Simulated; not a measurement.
# SrMnO3, a composed functional: a self-consistent calculation at fixed positions

Program: an electronic-structure code (development build), plane waves with its own PAW datasets. The cell is a known structure type with other elements put in, at an estimated volume. It was generated, and needn't be a real material.

## Input

Lengths are in Å, energies in eV and positions fractional. Keys for the starting density, mixing and convergence are left out.

```yaml
crystal:
  lattice:
    - [-3.82067464, 0.0, 0.0]
    - [0.0, -2.71890344, 2.72609029]
    - [0.0, 2.71890344, 2.72609029]
  atoms:
    - { symbol: Sr, position: [0.0, 0.0, 0.0], spin: 0.0 }
    - { symbol: Mn, position: [0.5, 0.5169, 0.5169], spin: 4.5 }
    - { symbol: O, position: [0.0, 0.401, 0.401], spin: 0.0 }
    - { symbol: O, position: [0.5, 0.9926, 0.5046], spin: 0.0 }
    - { symbol: O, position: [0.5, 0.5046, 0.9926], spin: 0.0 }
kpoints:
  mp_grid: { grid: [3, 3, 3], shift: [0, 0, 0] }
magnetization:
  spin_polarized: true
scf:
  occupations: { method: fermi_dirac }
hamiltonian:
  pseudopotentials: { kind: paw }
  xc:
    exchange: hjs_pbesol
    correlation: pbesol
    exx: { coeff: 0.219, omega: 0.251 }
basis:
  ecutwfc: 420
```

## Result

The hybrid ran on the mesh above. Its free energy and density were then corrected to a 5×5×5 mesh, by adding the change that a PBEsol run showed between the two meshes.

- Free energy: -9072.6822 eV per cell, -1814.5364 eV per atom (its zero depends on the PAW datasets)
- Valence electrons: 43
- k-points at the start of the run: 8
- Spin: collinear
- Total spin moment of the cell: about 3.0 μB

Electrons near each atom are the smooth valence density's integral over a sphere (radii in Å: Sr 1.40, Mn 1.40, O 0.95). The spheres may overlap, only waves up to 11 Å⁻¹ are summed, and the values aren't ionic charges. The spin moments are the program's own, from other spheres that don't overlap.

| Atom | Electrons | Spin moment, μB |
|---|---|---|
| Sr 1 | 8.18 | 0.00 |
| Mn 2 | 15.42 | 2.54 |
| O 3 | 5.68 | -0.10 |
| O 4 | 5.72 | 0.07 |
| O 5 | 5.72 | 0.07 |

Long-wave Fourier components of the smooth valence density, as the integral over the cell of the density times exp(-iG·r), in electrons:

| h k l | d, Å | Re | Im |
|---|---|---|---|
| 0 0 1 | 3.850 | -9.55 | -1.35 |
| 0 1 0 | 3.850 | -9.55 | -1.35 |
| 1 0 0 | 3.821 | -10.6 | 0.00 |
| 0 1 1 | 2.726 | 6.35 | 1.80 |
| 0 1 -1 | 2.719 | 9.39 | 0.00 |
| 1 0 1 | 2.712 | 10.1 | -3.81 |
| 1 0 -1 | 2.712 | 10.1 | 3.81 |
| 1 1 0 | 2.712 | 10.1 | -3.81 |
| 1 -1 0 | 2.712 | 10.1 | 3.81 |
| 1 1 1 | 2.219 | 2.94 | 5.21 |
| 1 -1 -1 | 2.219 | 2.94 | -5.21 |
| 1 1 -1 | 2.215 | 5.05 | 0.00 |
| 1 -1 1 | 2.215 | 5.05 | 0.00 |
| 0 0 2 | 1.925 | 15.6 | 1.31 |

This state isn't known to be the ground state. The atoms' spin moments are those before the correction to the finer mesh.
